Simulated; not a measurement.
# Ce2Os4, PBE: a self-consistent calculation at fixed positions

Program: an electronic-structure code (development build), plane waves with its own PAW datasets. The cell is strained, with displaced atoms. It was generated, and needn't be a real material.

## Input

Lengths are in Å, energies in eV and positions fractional. Keys for the starting density, mixing and convergence are left out.

```yaml
crystal:
  lattice:
    - [0.017815, 3.816238, 3.629983]
    - [3.919607, -0.07023, 3.718027]
    - [3.880975, 3.86565, -0.031598]
  atoms:
    - { symbol: Ce, position: [0.972357, 0.977806, 0.041389] }
    - { symbol: Ce, position: [0.263057, 0.2129, 0.252612] }
    - { symbol: Os, position: [0.621156, 0.651563, 0.61952] }
    - { symbol: Os, position: [0.073132, 0.648529, 0.650732] }
    - { symbol: Os, position: [0.656308, 0.586057, 0.134546] }
    - { symbol: Os, position: [0.633165, 0.132311, 0.620185] }
kpoints:
  mp_grid: { grid: [4, 4, 4], shift: [0.0, 0.0, 0.0] }
magnetization:
  spin_polarized: false
scf:
  occupations: { method: fermi_dirac }
  lower_state_search: "off"
hamiltonian:
  pseudopotentials: { kind: paw }
  xc: pbe
basis:
  ecutwfc: 420
```

## Result

- Free energy: -58689.9297 eV per cell, -9781.6550 eV per atom (its zero depends on the PAW datasets)
- Energy extrapolated to zero smearing: -58689.7914 eV per cell
- Valence electrons: 88
- k-points at the start of the run: 36
- Spin: not polarised

Electrons near each atom are the smooth valence density's integral over a sphere (radii in Å: Ce 1.40, Os 1.40). The spheres may overlap, only waves up to 11 Å⁻¹ are summed, and the values aren't ionic charges.

| Atom | Electrons |
|---|---|
| Ce 1 | 9.56 |
| Ce 2 | 9.52 |
| Os 3 | 15.05 |
| Os 4 | 15.13 |
| Os 5 | 15.08 |
| Os 6 | 15.02 |

Long-wave Fourier components of the smooth valence density, as the integral over the cell of the density times exp(-iG·r), in electrons:

| h k l | d, Å | Re | Im |
|---|---|---|---|
| 0 1 0 | 4.483 | -7.33 | 10.8 |
| 0 0 1 | 4.423 | -9.68 | 7.96 |
| 1 1 1 | 4.373 | -10.3 | -9.75 |
| 1 0 0 | 4.344 | -6.04 | 15.9 |
| 0 1 1 | 3.891 | -6.75 | -1.76 |
| 1 0 1 | 3.874 | 1.46 | -0.43 |
| 1 1 0 | 3.688 | -2.14 | 0.88 |
| 1 -1 0 | 2.752 | 7.40 | -6.82 |
| 1 1 2 | 2.739 | 7.35 | -0.60 |
| 0 1 -1 | 2.715 | 7.18 | -0.92 |
| 1 2 1 | 2.697 | 7.03 | 6.02 |
| 1 0 -1 | 2.657 | 7.65 | -2.15 |
| 2 1 1 | 2.630 | 7.03 | -3.57 |
| 1 -1 1 | 2.354 | 8.78 | -13.6 |

This state isn't known to be the ground state. Spin polarisation was switched off, and a magnetic state may lie much lower.
